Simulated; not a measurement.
# RuTi, PBE: a self-consistent calculation at fixed positions

Program: an electronic-structure code (development build), plane waves with its own PAW datasets. The cell is a known structure type with other elements put in, then strained and with its atoms displaced. It was generated, and needn't be a real material.

## Input

Lengths are in Å, energies in eV and positions fractional. Keys for the starting density, mixing and convergence are left out.

```yaml
crystal:
  lattice:
    - [2.9824, -0.000297, 0.001599]
    - [-0.000297, 2.984162, 0.000314]
    - [0.001793, 0.000352, 3.346844]
  atoms:
    - { symbol: Ru, position: [0.002201, 0.046019, 0.928065] }
    - { symbol: Ti, position: [0.498673, 0.518021, 0.472753] }
kpoints:
  mp_grid: { grid: [6, 6, 5], shift: [0.5, 0.0, 0.0] }
magnetization:
  spin_polarized: false
scf:
  occupations: { method: fermi_dirac }
  lower_state_search: "off"
hamiltonian:
  pseudopotentials: { kind: paw }
  xc: pbe
basis:
  ecutwfc: 420
```

## Result

- Free energy: -8379.6119 eV per cell, -4189.8060 eV per atom (its zero depends on the PAW datasets)
- Energy extrapolated to zero smearing: -8379.5971 eV per cell
- Valence electrons: 28
- k-points at the start of the run: 90
- Spin: not polarised

Electrons near each atom are the smooth valence density's integral over a sphere (radii in Å: Ru 1.40, Ti 1.40). The spheres may overlap, only waves up to 11 Å⁻¹ are summed, and the values aren't ionic charges.

| Atom | Electrons |
|---|---|
| Ru 1 | 15.30 |
| Ti 2 | 11.18 |

Long-wave Fourier components of the smooth valence density, as its integral over the cell times exp(-iG·r), in electrons:

| h k l | d, Å | Re | Im |
|---|---|---|---|
| 0 0 1 | 3.347 | 1.75 | 3.33 |
| 0 1 0 | 2.984 | 2.01 | -1.94 |
| 1 0 0 | 2.982 | 2.34 | -0.20 |
| 1 0 1 | 2.228 | 11.5 | 3.85 |
| 0 1 1 | 2.228 | 12.1 | 1.42 |
| 0 1 -1 | 2.227 | 10.2 | -6.11 |
| 1 0 -1 | 2.225 | 11.4 | -3.93 |
| 1 -1 0 | 2.110 | 11.1 | 2.32 |
| 1 1 0 | 2.109 | 11.0 | -2.40 |
| 1 -1 1 | 1.785 | -0.45 | 1.89 |
| 1 1 1 | 1.785 | 0.51 | 0.41 |
| 1 -1 -1 | 1.784 | 0.48 | -0.61 |
| 1 1 -1 | 1.784 | -0.55 | -2.05 |
| 0 0 2 | 1.673 | 5.94 | 4.40 |

This state isn't known to be the ground state.
